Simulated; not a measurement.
# Ge6Tb2H6, PBE: a self-consistent calculation at fixed positions

Program: an electronic-structure code (development build), plane waves with its own PAW datasets. The cell is a known structure type with other elements put in, then strained and with its atoms displaced. It was generated, and needn't be a real material.

## Input

Lengths are in Å, energies in eV and positions fractional. Keys for the starting density, mixing and convergence are left out.

```yaml
crystal:
  lattice:
    - [7.090685, 0.016051, 0.022545]
    - [-3.531442, 6.059591, 0.029605]
    - [0.012867, 0.026938, 3.990561]
  atoms:
    - { symbol: Ge, position: [0.393376, 0.310681, 0.244101] }
    - { symbol: Ge, position: [0.086589, 0.401304, 0.737797] }
    - { symbol: Ge, position: [0.692285, 0.095425, 0.252185] }
    - { symbol: Ge, position: [0.615677, 0.699469, 0.741914] }
    - { symbol: Ge, position: [0.929212, 0.609615, 0.241836] }
    - { symbol: Ge, position: [0.304327, 0.908018, 0.748953] }
    - { symbol: Tb, position: [0.319653, 0.660145, 0.246417] }
    - { symbol: Tb, position: [0.661711, 0.326489, 0.738622] }
    - { symbol: H, position: [0.271776, 0.131898, 0.259016] }
    - { symbol: H, position: [0.1307, 0.281772, 0.734044] }
    - { symbol: H, position: [0.861121, 0.136351, 0.240071] }
    - { symbol: H, position: [0.729857, 0.861083, 0.7437] }
    - { symbol: H, position: [0.867926, 0.711918, 0.242117] }
    - { symbol: H, position: [0.143516, 0.872819, 0.741159] }
kpoints:
  mp_grid: { grid: [3, 3, 5], shift: [0.0, 0.0, 0.5] }
magnetization:
  spin_polarized: false
scf:
  occupations: { method: fermi_dirac }
  lower_state_search: "off"
hamiltonian:
  pseudopotentials: { kind: paw }
  xc: pbe
basis:
  ecutwfc: 420
```

## Result

- Free energy: -45706.4120 eV per cell, -3264.7437 eV per atom (its zero depends on the PAW datasets)
- Energy extrapolated to zero smearing: -45705.7657 eV per cell
- Valence electrons: 128
- k-points at the start of the run: 23
- Spin: not polarised

Electrons near each atom are the smooth valence density's integral over a sphere (radii in Å: Ge 1.40, Tb 1.40, H 0.66). The spheres may overlap, only waves up to 11 Å⁻¹ are summed, and the values aren't ionic charges.

| Atom | Electrons |
|---|---|
| Ge 1 | 13.64 |
| Ge 2 | 13.75 |
| Ge 3 | 13.70 |
| Ge 4 | 13.65 |
| Ge 5 | 13.74 |
| Ge 6 | 13.74 |
| Tb 7 | 17.44 |
| Tb 8 | 17.39 |
| H 9 | 1.12 |
| H 10 | 1.32 |
| H 11 | 1.18 |
| H 12 | 1.40 |
| H 13 | 1.40 |
| H 14 | 1.30 |

Long-wave Fourier components of the smooth valence density, as its integral over the cell times exp(-iG·r), in electrons:

| h k l | d, Å | Re | Im |
|---|---|---|---|
| 1 0 0 | 6.134 | -19.4 | -1.60 |
| 1 -1 0 | 6.110 | -24.2 | -0.53 |
| 0 1 0 | 6.067 | -22.1 | 0.03 |
| 0 0 1 | 3.990 | -1.46 | -0.07 |
| 2 -1 0 | 3.545 | 0.01 | 2.27 |
| 1 1 0 | 3.520 | 2.06 | 4.73 |
| 1 -2 0 | 3.507 | 2.73 | -1.38 |
| 1 0 1 | 3.364 | -5.25 | -2.10 |
| 0 1 1 | 3.355 | 3.14 | 2.42 |
| 1 -1 -1 | 3.343 | -3.30 | -1.64 |
| 1 -1 1 | 3.339 | 4.04 | 0.29 |
| 1 0 -1 | 3.326 | 5.78 | 0.32 |
| 0 1 -1 | 3.313 | -2.43 | -0.24 |
| 2 0 0 | 3.067 | -15.4 | -3.13 |

This state isn't known to be the ground state.
